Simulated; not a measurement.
# LuO8V2Rb3Cl, PBE +U: a self-consistent calculation at fixed positions

Program: an electronic-structure code (development build), plane waves with its own PAW datasets. The cell is a crystal's, with a point defect. It was generated, and needn't be a real material.

## Input

Lengths are in Å, energies in eV and positions fractional. Keys for the starting density, mixing and convergence are left out.

```yaml
crystal:
  lattice:
    - [6.24795, 0.051725, -0.007732]
    - [-3.07918, 5.326577, 0.047417]
    - [-0.010008, 0.065086, 8.034871]
  atoms:
    - { symbol: Lu, position: [0.988102, 0.001589, 0.507604] }
    - { symbol: O, position: [0.653499, 0.317136, 0.033129] }
    - { symbol: O, position: [0.327364, 0.675207, 0.959191] }
    - { symbol: V, position: [0.660811, 0.337216, 0.255335], spin: 2.0 }
    - { symbol: V, position: [0.330669, 0.66505, 0.752366], spin: 2.0 }
    - { symbol: Rb, position: [0.006916, 0.004346, 0.99503] }
    - { symbol: O, position: [0.350714, 0.18001, 0.330369] }
    - { symbol: O, position: [0.831653, 0.17367, 0.323004] }
    - { symbol: O, position: [0.829837, 0.664942, 0.324776] }
    - { symbol: O, position: [0.173882, 0.343675, 0.672054] }
    - { symbol: O, position: [0.173424, 0.829655, 0.675147] }
    - { symbol: O, position: [0.672753, 0.835423, 0.667019] }
    - { symbol: Rb, position: [0.661841, 0.331913, 0.693753] }
    - { symbol: Rb, position: [0.324398, 0.668533, 0.292549] }
    - { symbol: Cl, position: [0.48057, 0.958166, 0.001271] }
kpoints:
  mp_grid: { grid: [4, 4, 3], shift: [0.0, 0.0, 0.5] }
magnetization:
  spin_polarized: true
scf:
  occupations: { method: fermi_dirac }
hamiltonian:
  pseudopotentials: { kind: paw }
  xc: pbe
  hubbard:
    projectors: all-electron-ortho-atomic
    sites:
      - { species: V, l: d, u_eff: 4.67 }
      - { species: O, l: p, u_eff: 6.76 }
total_charge: 1
basis:
  ecutwfc: 420
```

## Result

- Free energy: -35963.2423 eV per cell, -2397.5495 eV per atom (its zero depends on the PAW datasets)
- Energy extrapolated to zero smearing: -35963.2423 eV per cell
- Valence electrons: 132
- k-points at the start of the run: 26
- Spin: collinear
- Total spin moment of the cell: about 0.0 μB

Electrons near each atom are the smooth valence density's integral over a sphere (radii in Å: Lu 1.40, O 0.95, V 1.40, Rb 1.40, Cl 1.28). The spheres may overlap, only waves up to 11 Å⁻¹ are summed, and the values aren't ionic charges. The spin moments are the program's own, from other spheres that don't overlap.

| Atom | Electrons | Spin moment, μB |
|---|---|---|
| Lu 1 | 22.75 | 0.00 |
| O 2 | 5.73 | 0.00 |
| O 3 | 6.08 | -0.05 |
| V 4 | 13.26 | 0.01 |
| V 5 | 13.51 | 0.72 |
| Rb 6 | 7.44 | 0.00 |
| O 7 | 5.70 | -0.01 |
| O 8 | 5.69 | 0.00 |
| O 9 | 5.69 | 0.00 |
| O 10 | 5.71 | -0.09 |
| O 11 | 5.55 | -0.68 |
| O 12 | 5.71 | -0.05 |
| Rb 13 | 7.46 | 0.00 |
| Rb 14 | 7.48 | 0.00 |
| Cl 15 | 7.04 | -0.01 |

Long-wave Fourier components of the smooth valence density, as its integral over the cell times exp(-iG·r), in electrons:

| h k l | d, Å | Re | Im |
|---|---|---|---|
| 0 0 1 | 8.034 | -19.2 | 1.11 |
| 1 0 0 | 5.435 | 4.13 | 0.30 |
| 1 -1 0 | 5.357 | 4.66 | 1.80 |
| 0 1 0 | 5.351 | 15.7 | 0.63 |
| 1 0 1 | 4.514 | -6.46 | -2.04 |
| 1 0 -1 | 4.489 | -42.4 | -5.04 |
| 0 1 1 | 4.488 | -31.9 | 3.34 |
| 1 -1 -1 | 4.479 | -6.92 | -1.83 |
| 1 -1 1 | 4.436 | -43.7 | 0.29 |
| 0 1 -1 | 4.421 | 3.69 | 0.60 |
| 0 0 2 | 4.017 | -6.91 | -1.20 |
| 1 0 2 | 3.240 | 25.2 | -0.36 |
| 0 1 2 | 3.238 | 31.5 | -2.05 |
| 1 -1 -2 | 3.230 | 23.7 | 3.70 |

This state isn't known to be the ground state.
